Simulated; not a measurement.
# CeN, r2SCAN +U: a self-consistent calculation at fixed positions

Program: an electronic-structure code (development build), plane waves with its own PAW datasets. The cell is a known structure type with other elements put in, at an estimated volume. It was generated, and needn't be a real material.

## Input

Lengths are in Å, energies in eV and positions fractional. Keys for the starting density, mixing and convergence are left out.

```yaml
crystal:
  lattice:
    - [0.0, 2.50701582, 2.50701582]
    - [2.50701582, 0.0, 2.50701582]
    - [2.50701582, 2.50701582, 0.0]
  atoms:
    - { symbol: Ce, position: [0.0, 0.0, 0.0], spin: 1.0 }
    - { symbol: "N", position: [0.5, 0.5, 0.5] }
kpoints:
  mp_grid: { grid: [6, 6, 6], shift: [0.0, 0.0, 0.0] }
magnetization:
  spin_polarized: true
scf:
  occupations: { method: fermi_dirac, width: 0.0373 }
hamiltonian:
  pseudopotentials: { kind: paw }
  xc: r2scan
  hubbard:
    projectors: all-electron-ortho-atomic
    sites: [{ species: Ce, l: f, u_eff: 5.97 }]
basis:
  ecutwfc: 500
```

## Result

- Free energy: -6976.7709 eV per cell, -3488.3855 eV per atom (its zero depends on the PAW datasets)
- Energy extrapolated to zero smearing: -6976.7707 eV per cell
- Valence electrons: 17
- k-points at the start of the run: 16
- Spin: collinear
- Total spin moment of the cell: about 1.0 μB

Electrons near each atom are the smooth valence density's integral over a sphere (radii in Å: Ce 1.40, N 1.02). The spheres may overlap, only waves up to 11 Å⁻¹ are summed, and the values aren't ionic charges. The spin moments are the program's own, from other spheres that don't overlap.

| Atom | Electrons | Spin moment, μB |
|---|---|---|
| Ce 1 | 9.50 | 0.93 |
| N 2 | 4.91 | -0.04 |

Eigenvalues of the Hubbard occupation matrices (spin up; spin down):

- Ce 1 4f: 0.01 0.01 0.01 0.02 0.02 0.02 0.98; 0.00 0.01 0.01 0.01 0.01 0.01 0.01

Long-wave Fourier components of the smooth valence density, as its integral over the cell times exp(-iG·r), in electrons:

| h k l | d, Å | Re | Im |
|---|---|---|---|
| 0 0 1 | 2.895 | 0.91 | 0.00 |
| 0 1 0 | 2.895 | 0.91 | 0.00 |
| 1 0 0 | 2.895 | 0.91 | 0.00 |
| 1 1 1 | 2.895 | 0.91 | 0.00 |
| 0 1 1 | 2.507 | 6.24 | 0.00 |
| 1 0 1 | 2.507 | 6.24 | 0.00 |
| 1 1 0 | 2.507 | 6.24 | 0.00 |
| 0 1 -1 | 1.773 | 2.30 | 0.00 |
| 1 0 -1 | 1.773 | 2.30 | 0.00 |
| 1 1 2 | 1.773 | 2.30 | 0.00 |
| 1 2 1 | 1.773 | 2.30 | 0.00 |
| 1 -1 0 | 1.773 | 2.30 | 0.00 |
| 2 1 1 | 1.773 | 2.30 | 0.00 |
| 0 1 2 | 1.512 | -1.14 | 0.00 |

This state isn't known to be the ground state. An open f shell has many self-consistent states, and a run often ends in a higher one.
